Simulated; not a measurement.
# ScAg, r2SCAN0: a self-consistent calculation at fixed positions

Program: an electronic-structure code (development build), plane waves with its own PAW datasets. The cell is a known structure type with other elements put in, then strained and with its atoms displaced. It was generated, and needn't be a real material.

## Input

Lengths are in Å, energies in eV and positions fractional. Keys for the starting density, mixing and convergence are left out.

```yaml
crystal:
  lattice:
    - [3.185764, 0.044564, 0.037812]
    - [0.044564, 3.426164, 0.033151]
    - [0.037812, 0.033151, 3.455714]
  atoms:
    - { symbol: Sc, position: [0.487046, 0.47722, 0.479965] }
    - { symbol: Ag, position: [0.048986, 0.00053, 0.037867] }
kpoints:
  mp_grid: { grid: [4, 3, 3], shift: [0, 0, 0] }
magnetization:
  spin_polarized: false
scf:
  occupations: { method: fermi_dirac }
hamiltonian:
  pseudopotentials: { kind: paw }
  xc: r2scan0
basis:
  ecutwfc: 500
```

## Result

The hybrid ran on the mesh above. Its free energy and density were then corrected to a 6×5×5 mesh, by adding the change that an r2SCAN run showed between the two meshes.

- Free energy: -9743.3909 eV per cell, -4871.6955 eV per atom (its zero depends on the PAW datasets)
- Valence electrons: 30
- k-points at the start of the run: 19
- Spin: not polarised

Electrons near each atom are the smooth valence density's integral over a sphere (radii in Å: Sc 1.40, Ag 1.40). The spheres may overlap, only waves up to 11 Å⁻¹ are summed, and the values aren't ionic charges.

| Atom | Electrons |
|---|---|
| Sc 1 | 9.46 |
| Ag 2 | 18.33 |

Long-wave Fourier components of the smooth valence density, as the integral over the cell of the density times exp(-iG·r), in electrons:

| h k l | d, Å | Re | Im |
|---|---|---|---|
| 0 0 1 | 3.455 | 6.59 | -4.17 |
| 0 1 0 | 3.425 | 6.99 | -1.04 |
| 1 0 0 | 3.184 | 6.10 | -4.56 |
| 0 1 1 | 2.455 | 15.2 | -1.15 |
| 0 1 -1 | 2.410 | 15.1 | 2.51 |
| 1 0 1 | 2.368 | 13.5 | -4.29 |
| 1 1 0 | 2.364 | 14.5 | -2.03 |
| 1 0 -1 | 2.316 | 14.8 | -0.90 |
| 1 -1 0 | 2.302 | 14.2 | -3.25 |
| 1 1 1 | 1.978 | 3.12 | -5.63 |
| 1 1 -1 | 1.924 | 3.94 | -0.95 |
| 1 -1 1 | 1.919 | 2.81 | -4.26 |
| 1 -1 -1 | 1.912 | 3.96 | 0.19 |
| 0 0 2 | 1.727 | 9.00 | -2.25 |

This state isn't known to be the ground state.
